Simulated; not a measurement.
# CaF8HfLi, r2SCAN: a self-consistent calculation at fixed positions

Program: an electronic-structure code (development build), plane waves with its own PAW datasets. The cell is a crystal's, with a point defect. It was generated, and needn't be a real material.

## Input

Lengths are in Å, energies in eV and positions fractional. Keys for the starting density, mixing and convergence are left out.

```yaml
crystal:
  lattice:
    - [0.013082, 5.139887, 0.028236]
    - [5.196215, 0.013082, -0.019794]
    - [2.625048, 2.547386, -5.257274]
  atoms:
    - { symbol: Ca, position: [0.974652, 0.984778, 0.022542] }
    - { symbol: F, position: [0.560366, 0.683189, 0.18365] }
    - { symbol: F, position: [0.307178, 0.727564, 0.825449] }
    - { symbol: F, position: [0.258067, 0.095499, 0.191904] }
    - { symbol: F, position: [0.86658, 0.468826, 0.822111] }
    - { symbol: F, position: [0.977731, 0.639259, 0.363447] }
    - { symbol: F, position: [0.375131, 0.352387, 0.631603] }
    - { symbol: F, position: [0.647734, 0.056351, 0.332572] }
    - { symbol: F, position: [0.943256, 0.986437, 0.658786] }
    - { symbol: Hf, position: [0.231372, 0.774107, 0.526661] }
    - { symbol: Li, position: [0.760574, 0.200382, 0.518287] }
kpoints:
  mp_grid: { grid: [4, 4, 4], shift: [0.5, 0.0, 0.5] }
magnetization:
  spin_polarized: false
scf:
  occupations: { method: fermi_dirac }
  lower_state_search: "off"
hamiltonian:
  pseudopotentials: { kind: paw }
  xc: r2scan
basis:
  ecutwfc: 500
```

## Result

- Free energy: -24252.3556 eV per cell, -2204.7596 eV per atom (its zero depends on the PAW datasets)
- Energy extrapolated to zero smearing: -24252.2220 eV per cell
- Valence electrons: 95
- k-points at the start of the run: 32
- Spin: not polarised

Electrons near each atom are the smooth valence density's integral over a sphere (radii in Å: Ca 1.40, F 0.96, Hf 1.40, Li 1.40). The spheres may overlap, only waves up to 11 Å⁻¹ are summed, and the values aren't ionic charges.

| Atom | Electrons |
|---|---|
| Ca 1 | 8.57 |
| F 2 | 6.61 |
| F 3 | 6.74 |
| F 4 | 6.72 |
| F 5 | 6.69 |
| F 6 | 6.72 |
| F 7 | 6.68 |
| F 8 | 6.76 |
| F 9 | 6.84 |
| Hf 10 | 24.14 |
| Li 11 | 3.97 |

Long-wave Fourier components of the smooth valence density, as its integral over the cell times exp(-iG·r), in electrons:

| h k l | d, Å | Re | Im |
|---|---|---|---|
| 0 0 1 | 5.261 | -20.9 | 2.10 |
| 0 1 1 | 4.673 | -0.72 | -22.4 |
| 0 1 0 | 4.645 | 11.1 | 24.9 |
| 1 0 0 | 4.638 | 9.56 | -19.1 |
| 1 0 1 | 4.598 | 7.67 | 23.5 |
| 1 1 1 | 3.663 | -15.4 | 0.88 |
| 1 -1 0 | 3.645 | -13.0 | -6.67 |
| 1 -1 -1 | 3.015 | 21.0 | 8.74 |
| 1 1 0 | 3.010 | 22.6 | 2.35 |
| 1 1 2 | 3.003 | 21.0 | -5.43 |
| 1 -1 1 | 2.978 | 18.6 | 1.51 |
| 0 1 2 | 2.918 | 2.97 | 2.23 |
| 1 0 -1 | 2.912 | -6.21 | 6.64 |
| 0 1 -1 | 2.897 | -0.28 | -2.88 |

This state isn't known to be the ground state.
